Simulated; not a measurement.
# Ba2RuBrO2, LC-ωPBE: a self-consistent calculation at fixed positions

Program: an electronic-structure code (development build), plane waves with its own PAW datasets. The cell is a known structure type with other elements put in, at an estimated volume. It was generated, and needn't be a real material.

## Input

Lengths are in Å, energies in eV and positions fractional. Keys for the starting density, mixing and convergence are left out.

```yaml
crystal:
  lattice:
    - [4.259752, 0.0, 0.0]
    - [-2.129876, 3.689058, 0.0]
    - [-2.129876, 1.229686, 9.756991]
  atoms:
    - { symbol: Ba, position: [0.7475, 0.2525, 0.2425] }
    - { symbol: Ba, position: [0.2525, 0.7475, 0.7575] }
    - { symbol: Ru, position: [0.5, 0.5, 0.5] }
    - { symbol: Br, position: [0.0, 0.0, 0.0] }
    - { symbol: O, position: [0.439, 0.561, 0.317] }
    - { symbol: O, position: [0.561, 0.439, 0.683] }
kpoints:
  mp_grid: { grid: [3, 3, 1], shift: [0, 0, 0] }
magnetization:
  spin_polarized: false
scf:
  occupations: { method: methfessel_paxton, width: 0.0364 }
hamiltonian:
  pseudopotentials: { kind: paw }
  xc: lc_wpbe
basis:
  ecutwfc: 420
```

## Result

The hybrid ran on the mesh above. Its free energy and density were then corrected to a 5×5×2 mesh, by adding the change that a PBE run showed between the two meshes.

- Free energy: -21694.5841 eV per cell, -3615.7640 eV per atom (its zero depends on the PAW datasets)
- Valence electrons: 55
- k-points at the start of the run: 4
- Spin: not polarised

Electrons near each atom are the smooth valence density's integral over a sphere (radii in Å: Ba 1.40, Ru 1.40, Br 1.40, O 0.95). The spheres may overlap, only waves up to 11 Å⁻¹ are summed, and the values aren't ionic charges.

| Atom | Electrons |
|---|---|
| Ba 1 | 7.38 |
| Ba 2 | 7.38 |
| Ru 3 | 15.78 |
| Br 4 | 6.16 |
| O 5 | 5.80 |
| O 6 | 5.80 |

Long-wave Fourier components of the smooth valence density, as its integral over the cell times exp(-iG·r), in electrons:

| h k l | d, Å | Re | Im |
|---|---|---|---|
| 0 0 1 | 9.757 | -12.8 | 0.00 |
| 0 0 2 | 4.878 | -1.52 | 0.00 |
| 0 1 0 | 3.660 | -16.7 | 0.00 |
| 1 0 0 | 3.660 | -16.7 | 0.00 |
| 1 -1 -1 | 3.660 | -16.8 | 0.00 |
| 0 1 1 | 3.577 | 12.8 | 0.00 |
| 1 0 -1 | 3.577 | 12.8 | 0.00 |
| 1 -1 0 | 3.577 | 12.9 | 0.00 |
| 0 1 -1 | 3.294 | 22.1 | 0.00 |
| 1 0 1 | 3.294 | 22.1 | 0.00 |
| 1 -1 -2 | 3.294 | 22.1 | 0.00 |
| 0 0 3 | 3.252 | 0.58 | 0.00 |
| 0 1 2 | 3.121 | -4.05 | 0.00 |
| 1 0 -2 | 3.121 | -4.05 | 0.00 |

A later search on this cell and these settings reached a state 50 meV per atom lower, so the state above isn't the ground state.
